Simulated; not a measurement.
# La2In2Se4O2, r2SCAN: a self-consistent calculation at fixed positions

Program: an electronic-structure code (development build), plane waves with its own PAW datasets. The cell is a known structure type with other elements put in, at an estimated volume, with no exact symmetry. It was generated, and needn't be a real material.

## Input

Lengths are in Å, energies in eV and positions fractional. Keys for the starting density, mixing and convergence are left out.

```yaml
crystal:
  lattice:
    - [4.05179334, -0.08213206, 0.00316986]
    - [-0.08178264, 4.02266886, -0.04254283]
    - [0.00985, -0.13275874, 12.83055459]
  atoms:
    - { symbol: La, position: [0.268945, 0.222412, 0.091399] }
    - { symbol: La, position: [0.773215, 0.819907, 0.898548] }
    - { symbol: In, position: [0.230904, 0.272346, 0.611339] }
    - { symbol: In, position: [0.788672, 0.772836, 0.409491] }
    - { symbol: Se, position: [0.236543, 0.290654, 0.419221] }
    - { symbol: Se, position: [0.726755, 0.741217, 0.564917] }
    - { symbol: Se, position: [0.232829, 0.266184, 0.798973] }
    - { symbol: Se, position: [0.734012, 0.742688, 0.203913] }
    - { symbol: O, position: [0.774653, 0.24915, 0.000819] }
    - { symbol: O, position: [0.235122, 0.711497, 0.988222] }
kpoints:
  mp_grid: { grid: [5, 5, 2], shift: [0.5, 0.5, 0.5] }
magnetization:
  spin_polarized: false
scf:
  occupations: { method: fermi_dirac }
  lower_state_search: "off"
hamiltonian:
  pseudopotentials: { kind: paw }
  xc: r2scan
basis:
  ecutwfc: 500
```

## Result

- Free energy: -46813.3017 eV per cell, -4681.3302 eV per atom (its zero depends on the PAW datasets)
- Energy extrapolated to zero smearing: -46813.3017 eV per cell
- Valence electrons: 124
- k-points at the start of the run: 25
- Spin: not polarised

Electrons near each atom are the smooth valence density's integral over a sphere (radii in Å: La 1.40, In 1.40, Se 1.40, O 0.95). The spheres may overlap, only waves up to 11 Å⁻¹ are summed, and the values aren't ionic charges.

| Atom | Electrons |
|---|---|
| La 1 | 8.28 |
| La 2 | 8.41 |
| In 3 | 11.52 |
| In 4 | 11.98 |
| Se 5 | 15.22 |
| Se 6 | 15.70 |
| Se 7 | 15.23 |
| Se 8 | 15.09 |
| O 9 | 5.79 |
| O 10 | 5.74 |

Long-wave Fourier components of the smooth valence density, as its integral over the cell times exp(-iG·r), in electrons:

| h k l | d, Å | Re | Im |
|---|---|---|---|
| 0 0 1 | 12.828 | -10.1 | 0.73 |
| 0 0 2 | 6.414 | 17.4 | 2.50 |
| 0 0 3 | 4.276 | -12.1 | -0.56 |
| 1 0 0 | 4.049 | 4.14 | -0.29 |
| 0 1 0 | 4.019 | -3.40 | -0.12 |
| 1 0 1 | 3.862 | 16.9 | 0.26 |
| 1 0 -1 | 3.861 | -17.9 | -3.14 |
| 0 1 -1 | 3.859 | -12.8 | -2.39 |
| 0 1 1 | 3.813 | 21.3 | -2.52 |
| 0 1 -2 | 3.438 | -6.93 | 2.13 |
| 1 0 2 | 3.425 | 9.41 | 8.59 |
| 1 0 -2 | 3.423 | -6.38 | -2.64 |
| 0 1 2 | 3.374 | 6.10 | 3.74 |
| 0 0 4 | 3.207 | -7.12 | 2.34 |

This state isn't known to be the ground state.
